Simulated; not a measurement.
# BaSi2O5Cu, PBE: a self-consistent calculation at fixed positions

Program: an electronic-structure code (development build), plane waves with its own PAW datasets. The cell is disordered. It was generated, and needn't be a real material.

## Input

Lengths are in Å, energies in eV and positions fractional. Keys for the starting density, mixing and convergence are left out.

```yaml
crystal:
  lattice:
    - [5.214144, 1.010709, 0.330763]
    - [-0.290632, 5.420603, 1.030911]
    - [-0.385333, -0.241024, 5.458094]
  atoms:
    - { symbol: Ba, position: [0.121218, 0.752113, 0.488987] }
    - { symbol: Si, position: [0.665474, 0.478685, 0.771218] }
    - { symbol: Si, position: [0.70505, 0.006767, 0.916446] }
    - { symbol: O, position: [0.339755, 0.214817, 0.644504] }
    - { symbol: O, position: [0.945917, 0.627382, 0.005141] }
    - { symbol: O, position: [0.626057, 0.594132, 0.173871] }
    - { symbol: O, position: [0.712147, 0.211381, 0.488372] }
    - { symbol: O, position: [0.587459, 0.959949, 0.317554] }
    - { symbol: Cu, position: [0.318568, 0.31878, 0.100018] }
kpoints:
  mp_grid: { grid: [4, 4, 4], shift: [0.5, 0.5, 0.0] }
magnetization:
  spin_polarized: false
scf:
  occupations: { method: fermi_dirac }
  lower_state_search: "off"
hamiltonian:
  pseudopotentials: { kind: paw }
  xc: pbe
basis:
  ecutwfc: 420
```

## Result

- Free energy: -16670.7674 eV per cell, -1852.3075 eV per atom (its zero depends on the PAW datasets)
- Energy extrapolated to zero smearing: -16670.6532 eV per cell
- Valence electrons: 67
- k-points at the start of the run: 32
- Spin: not polarised

Electrons near each atom are the smooth valence density's integral over a sphere (radii in Å: Ba 1.40, Si 1.40, O 0.95, Cu 1.40). The spheres may overlap, only waves up to 11 Å⁻¹ are summed, and the values aren't ionic charges.

| Atom | Electrons |
|---|---|
| Ba 1 | 7.30 |
| Si 2 | 2.85 |
| Si 3 | 2.76 |
| O 4 | 5.33 |
| O 5 | 5.41 |
| O 6 | 5.30 |
| O 7 | 5.31 |
| O 8 | 5.33 |
| Cu 9 | 17.99 |

Long-wave Fourier components of the smooth valence density, as its integral over the cell times exp(-iG·r), in electrons:

| h k l | d, Å | Re | Im |
|---|---|---|---|
| 0 0 1 | 5.414 | 6.55 | -12.9 |
| 0 1 0 | 5.404 | -7.70 | -11.8 |
| 1 0 0 | 5.260 | -12.0 | -6.39 |
| 0 1 1 | 4.149 | -14.3 | -1.61 |
| 1 1 0 | 4.089 | -14.9 | 19.2 |
| 1 0 -1 | 3.846 | -0.21 | -14.2 |
| 1 0 1 | 3.704 | -3.12 | 0.49 |
| 0 1 -1 | 3.566 | -12.6 | -7.53 |
| 1 -1 0 | 3.515 | 10.5 | -8.39 |
| 1 1 1 | 3.404 | -10.9 | 9.66 |
| 1 1 -1 | 3.138 | -17.0 | -1.81 |
| 1 -1 -1 | 3.129 | 13.2 | 5.78 |
| 1 -1 1 | 2.795 | 21.0 | -7.06 |
| 0 0 2 | 2.707 | 8.80 | -15.9 |

This state isn't known to be the ground state.
